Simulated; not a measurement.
# Cl12H2, r2SCAN: a self-consistent calculation at fixed positions

Program: an electronic-structure code (development build), plane waves with its own PAW datasets. The cell is a crystal's, with a point defect. It was generated, and needn't be a real material.

## Input

Lengths are in Å, energies in eV and positions fractional. Keys for the starting density, mixing and convergence are left out.

```yaml
crystal:
  lattice:
    - [8.998825, 4.985083, -0.446261]
    - [-3.151442, 5.248067, 0.061465]
    - [-3.307371, 1.724145, 5.587914]
  atoms:
    - { symbol: Cl, position: [0.975942, 0.003921, 0.951093] }
    - { symbol: H, position: [0.44622, 0.560615, 0.952684] }
    - { symbol: Cl, position: [0.169808, 0.046969, 0.218143] }
    - { symbol: Cl, position: [0.66466, 0.457517, 0.21843] }
    - { symbol: Cl, position: [0.388194, 0.538558, 0.252414] }
    - { symbol: Cl, position: [0.881324, 0.003762, 0.198595] }
    - { symbol: Cl, position: [0.058449, 0.638374, 0.234268] }
    - { symbol: Cl, position: [0.545494, 0.024082, 0.274757] }
    - { symbol: Cl, position: [0.311198, 0.457211, 0.78806] }
    - { symbol: H, position: [0.824509, 0.957309, 0.77957] }
    - { symbol: Cl, position: [0.088058, 0.964195, 0.768683] }
    - { symbol: Cl, position: [0.591635, 0.441574, 0.743104] }
    - { symbol: Cl, position: [0.471338, 0.884947, 0.783856] }
    - { symbol: Cl, position: [0.981182, 0.409357, 0.814074] }
kpoints:
  mp_grid: { grid: [2, 4, 4], shift: [0.5, 0.5, 0.5] }
magnetization:
  spin_polarized: false
scf:
  occupations: { method: fermi_dirac }
  lower_state_search: "off"
hamiltonian:
  pseudopotentials: { kind: paw }
  xc: r2scan
basis:
  ecutwfc: 500
```

## Result

- Free energy: -13023.4068 eV per cell, -930.2433 eV per atom (its zero depends on the PAW datasets)
- Energy extrapolated to zero smearing: -13023.0653 eV per cell
- Valence electrons: 86
- k-points at the start of the run: 16
- Spin: not polarised

Electrons near each atom are the smooth valence density's integral over a sphere (radii in Å: Cl 1.28, H 0.66). The spheres may overlap, only waves up to 11 Å⁻¹ are summed, and the values aren't ionic charges.

| Atom | Electrons |
|---|---|
| Cl 1 | 6.65 |
| H 2 | 0.45 |
| Cl 3 | 6.07 |
| Cl 4 | 5.90 |
| Cl 5 | 5.90 |
| Cl 6 | 6.14 |
| Cl 7 | 6.21 |
| Cl 8 | 5.86 |
| Cl 9 | 6.00 |
| H 10 | 0.48 |
| Cl 11 | 6.25 |
| Cl 12 | 5.86 |
| Cl 13 | 5.98 |
| Cl 14 | 6.12 |

Long-wave Fourier components of the smooth valence density, as its integral over the cell times exp(-iG·r), in electrons:

| h k l | d, Å | Re | Im |
|---|---|---|---|
| 1 0 0 | 9.556 | 2.91 | -5.27 |
| 1 0 -1 | 5.754 | 4.54 | -0.27 |
| 0 0 1 | 5.467 | 14.8 | -3.22 |
| 0 1 1 | 5.380 | 6.55 | -5.43 |
| 0 1 0 | 5.298 | 1.73 | 0.31 |
| 1 -1 -1 | 5.164 | 10.9 | 1.47 |
| 1 1 0 | 4.977 | 16.5 | 0.45 |
| 2 0 0 | 4.778 | 20.0 | -5.12 |
| 2 0 -1 | 4.524 | 8.80 | -3.85 |
| 1 -1 0 | 4.352 | 8.34 | 0.46 |
| 1 1 1 | 4.323 | 13.6 | -2.03 |
| 1 0 1 | 4.130 | 10.5 | -0.31 |
| 2 -1 -1 | 4.004 | 3.46 | -1.21 |
| 2 1 0 | 3.863 | 5.60 | 2.86 |

This state isn't known to be the ground state.
